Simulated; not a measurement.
# Sr2RuO4, PBE: a self-consistent calculation at fixed positions

Program: an electronic-structure code (development build), plane waves with its own PAW datasets. The cell matches entry 1542588 of the Crystallography Open Database, at 1.014 times its volume per atom.

## Input

Lengths are in Å, energies in eV and positions fractional. Keys for the starting density, mixing and convergence are left out.

```yaml
crystal:
  lattice:
    - [0.0, 3.888563, 0.0]
    - [3.888563, 0.0, 0.0]
    - [1.944281, 1.944281, -6.379814]
  atoms:
    - { symbol: Sr, position: [0.3538, 0.3538, 0.2924] }
    - { symbol: Sr, position: [0.6462, 0.6462, 0.7076] }
    - { symbol: Ru, position: [0.0, 0.0, 0.0] }
    - { symbol: O, position: [0.5, 0.0, 0.0] }
    - { symbol: O, position: [0.0, 0.5, 0.0] }
    - { symbol: O, position: [0.163, 0.163, 0.674] }
    - { symbol: O, position: [0.837, 0.837, 0.326] }
kpoints:
  mp_grid: { grid: [5, 5, 3], shift: [0.0, 0.0, 0.0] }
magnetization:
  spin_polarized: false
scf:
  occupations: { method: gaussian, width: 0.0212 }
  lower_state_search: "off"
hamiltonian:
  pseudopotentials: { kind: paw }
  xc: pbe
basis:
  ecutwfc: 420
```

## Result

- Free energy: -15241.5695 eV per cell, -2177.3671 eV per atom (its zero depends on the PAW datasets)
- Energy extrapolated to zero smearing: -15241.5670 eV per cell
- Valence electrons: 60
- k-points at the start of the run: 24
- Spin: not polarised

Electrons near each atom are the smooth valence density's integral over a sphere (radii in Å: Sr 1.40, Ru 1.40, O 0.95). The spheres may overlap, only waves up to 11 Å⁻¹ are summed, and the values aren't ionic charges.

| Atom | Electrons |
|---|---|
| Sr 1 | 8.09 |
| Sr 2 | 8.09 |
| Ru 3 | 15.83 |
| O 4 | 5.76 |
| O 5 | 5.76 |
| O 6 | 5.63 |
| O 7 | 5.63 |

Long-wave Fourier components of the smooth valence density, as its integral over the cell times exp(-iG·r), in electrons:

| h k l | d, Å | Re | Im |
|---|---|---|---|
| 0 0 1 | 6.380 | 15.8 | 0.00 |
| 0 1 0 | 3.720 | 9.35 | 0.00 |
| 0 1 1 | 3.720 | 9.35 | 0.00 |
| 1 0 0 | 3.720 | 9.35 | 0.00 |
| 1 0 1 | 3.720 | 9.35 | 0.00 |
| 0 0 2 | 3.190 | 5.16 | 0.00 |
| 0 1 2 | 2.870 | 8.43 | 0.00 |
| 0 1 -1 | 2.870 | 8.43 | 0.00 |
| 1 0 2 | 2.870 | 8.43 | 0.00 |
| 1 0 -1 | 2.870 | 8.43 | 0.00 |
| 1 1 1 | 2.750 | 17.2 | 0.00 |
| 1 -1 0 | 2.750 | 17.2 | 0.00 |
| 1 1 0 | 2.525 | -5.52 | 0.00 |
| 1 1 2 | 2.525 | -5.52 | 0.00 |

This state isn't known to be the ground state.
